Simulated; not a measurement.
# Cr2Ce2S4O2, r2SCAN: a self-consistent calculation at fixed positions

Program: an electronic-structure code (development build), plane waves with its own PAW datasets. The cell is strained, with displaced atoms. It was generated, and needn't be a real material.

## Input

Lengths are in Å, energies in eV and positions fractional. Keys for the starting density, mixing and convergence are left out.

```yaml
crystal:
  lattice:
    - [0.008161, -0.006894, 3.711972]
    - [0.036196, -7.891197, 0.014825]
    - [5.727233, -0.022675, 1.868679]
  atoms:
    - { symbol: Cr, position: [0.492529, 0.500462, 0.000482] }
    - { symbol: Cr, position: [0.995204, 0.002944, 0.985905] }
    - { symbol: Ce, position: [0.277121, 0.793136, 0.469921] }
    - { symbol: Ce, position: [0.734915, 0.209002, 0.524436] }
    - { symbol: S, position: [0.541249, 0.797289, 0.921506] }
    - { symbol: S, position: [0.464963, 0.193683, 0.085425] }
    - { symbol: O, position: [0.827238, 0.933312, 0.331338] }
    - { symbol: O, position: [0.180272, 0.056265, 0.678567] }
    - { symbol: S, position: [0.875862, 0.535187, 0.262997] }
    - { symbol: S, position: [0.132351, 0.477666, 0.734631] }
kpoints:
  mp_grid: { grid: [5, 3, 3], shift: [0.0, 0.5, 0.0] }
magnetization:
  spin_polarized: false
scf:
  occupations: { method: gaussian, width: 0.1302 }
  lower_state_search: standard
hamiltonian:
  pseudopotentials: { kind: paw }
  xc: r2scan
basis:
  ecutwfc: 500
```

## Result

- Free energy: -24717.8657 eV per cell, -2471.7866 eV per atom (its zero depends on the PAW datasets)
- Energy extrapolated to zero smearing: -24717.7738 eV per cell
- Valence electrons: 88
- k-points at the start of the run: 23
- Spin: not polarised

Electrons near each atom are the smooth valence density's integral over a sphere (radii in Å: Cr 1.40, Ce 1.40, S 1.32, O 0.95). The spheres may overlap, only waves up to 11 Å⁻¹ are summed, and the values aren't ionic charges.

| Atom | Electrons |
|---|---|
| Cr 1 | 13.46 |
| Cr 2 | 13.83 |
| Ce 3 | 9.31 |
| Ce 4 | 9.25 |
| S 5 | 5.43 |
| S 6 | 5.43 |
| O 7 | 5.75 |
| O 8 | 5.79 |
| S 9 | 5.44 |
| S 10 | 5.44 |

Long-wave Fourier components of the smooth valence density, as the integral over the cell of the density times exp(-iG·r), in electrons:

| h k l | d, Å | Re | Im |
|---|---|---|---|
| 0 1 0 | 7.891 | 8.83 | 0.66 |
| 0 0 1 | 5.723 | 9.53 | 0.69 |
| 0 1 1 | 4.650 | -1.76 | 0.73 |
| 0 1 -1 | 4.615 | -9.04 | -1.23 |
| 0 2 0 | 3.946 | 18.7 | -0.72 |
| 1 0 1 | 3.535 | 3.27 | 0.64 |
| 1 0 0 | 3.526 | 1.02 | -0.20 |
| 0 2 1 | 3.260 | 23.3 | 0.52 |
| 0 2 -1 | 3.236 | 17.7 | -2.69 |
| 1 1 1 | 3.234 | 14.2 | 1.65 |
| 1 1 0 | 3.221 | 21.5 | 0.45 |
| 1 -1 1 | 3.219 | 23.3 | 1.60 |
| 1 -1 0 | 3.218 | 12.7 | 0.88 |
| 0 0 2 | 2.861 | 18.6 | 1.98 |

This state isn't known to be the ground state. Spin polarisation was switched off, and a magnetic state may lie much lower.
